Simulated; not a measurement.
# Na6O5Pb, RPBE: a self-consistent calculation at fixed positions

Program: an electronic-structure code (development build), plane waves with its own PAW datasets. The cell is a known structure type with other elements put in, at an estimated volume, with no exact symmetry. It was generated, and needn't be a real material.

## Input

Lengths are in Å, energies in eV and positions fractional. Keys for the starting density, mixing and convergence are left out.

```yaml
crystal:
  lattice:
    - [-0.03074303, -0.06735403, 5.79530994]
    - [3.82023458, -3.94096521, 2.92309804]
    - [3.91689082, 4.00687841, -2.96582696]
  atoms:
    - { symbol: Na, position: [0.275154, 0.021816, 0.590208] }
    - { symbol: Na, position: [0.274176, 0.448925, 0.004407] }
    - { symbol: Na, position: [0.642575, 0.025492, 0.439446] }
    - { symbol: Na, position: [0.667981, 0.586873, 0.982623] }
    - { symbol: O, position: [0.036721, 0.220855, 0.309329] }
    - { symbol: O, position: [0.292391, 0.774519, 0.269225] }
    - { symbol: O, position: [0.970892, 0.724798, 0.701327] }
    - { symbol: O, position: [0.729253, 0.297662, 0.705211] }
    - { symbol: O, position: [0.432979, 0.034976, 0.989466] }
    - { symbol: Na, position: [0.741139, 0.488745, 0.510747] }
    - { symbol: Na, position: [0.234069, 0.519376, 0.495688] }
    - { symbol: Pb, position: [0.087825, 0.010642, 0.036828] }
kpoints:
  mp_grid: { grid: [4, 4, 3], shift: [0.0, 0.5, 0.5] }
magnetization:
  spin_polarized: false
scf:
  occupations: { method: fermi_dirac }
  lower_state_search: "off"
hamiltonian:
  pseudopotentials: { kind: paw }
  xc: rpbe
basis:
  ecutwfc: 420
```

## Result

- Free energy: -23701.1887 eV per cell, -1975.0991 eV per atom (its zero depends on the PAW datasets)
- Energy extrapolated to zero smearing: -23701.1885 eV per cell
- Valence electrons: 98
- k-points at the start of the run: 24
- Spin: not polarised

Electrons near each atom are the smooth valence density's integral over a sphere (radii in Å: Na 1.40, O 0.95, Pb 1.40). The spheres may overlap, only waves up to 11 Å⁻¹ are summed, and the values aren't ionic charges.

| Atom | Electrons |
|---|---|
| Na 1 | 8.78 |
| Na 2 | 8.45 |
| Na 3 | 8.52 |
| Na 4 | 8.36 |
| O 5 | 5.74 |
| O 6 | 5.78 |
| O 7 | 5.58 |
| O 8 | 5.62 |
| O 9 | 5.57 |
| Na 10 | 8.80 |
| Na 11 | 8.46 |
| Pb 12 | 12.54 |

Long-wave Fourier components of the smooth valence density, as the integral over the cell of the density times exp(-iG·r), in electrons:

| h k l | d, Å | Re | Im |
|---|---|---|---|
| 0 0 1 | 5.566 | -3.70 | 0.25 |
| 0 1 0 | 5.474 | 1.63 | -2.16 |
| 1 1 -1 | 4.720 | 8.71 | -2.82 |
| 1 0 -1 | 4.661 | 9.66 | -7.82 |
| 1 0 0 | 4.616 | 1.80 | -10.1 |
| 1 1 0 | 4.614 | 4.94 | -11.2 |
| 0 1 -1 | 3.939 | 3.21 | 7.73 |
| 0 1 1 | 3.868 | 2.79 | -2.97 |
| 1 1 -2 | 3.052 | -3.89 | 3.82 |
| 1 0 -2 | 3.019 | -4.54 | 0.53 |
| 1 2 -1 | 3.009 | 5.09 | 2.20 |
| 1 0 1 | 2.983 | -7.83 | -6.67 |
| 1 1 1 | 2.967 | -0.80 | -6.85 |
| 1 -1 0 | 2.967 | -1.80 | -7.56 |

This state isn't known to be the ground state.
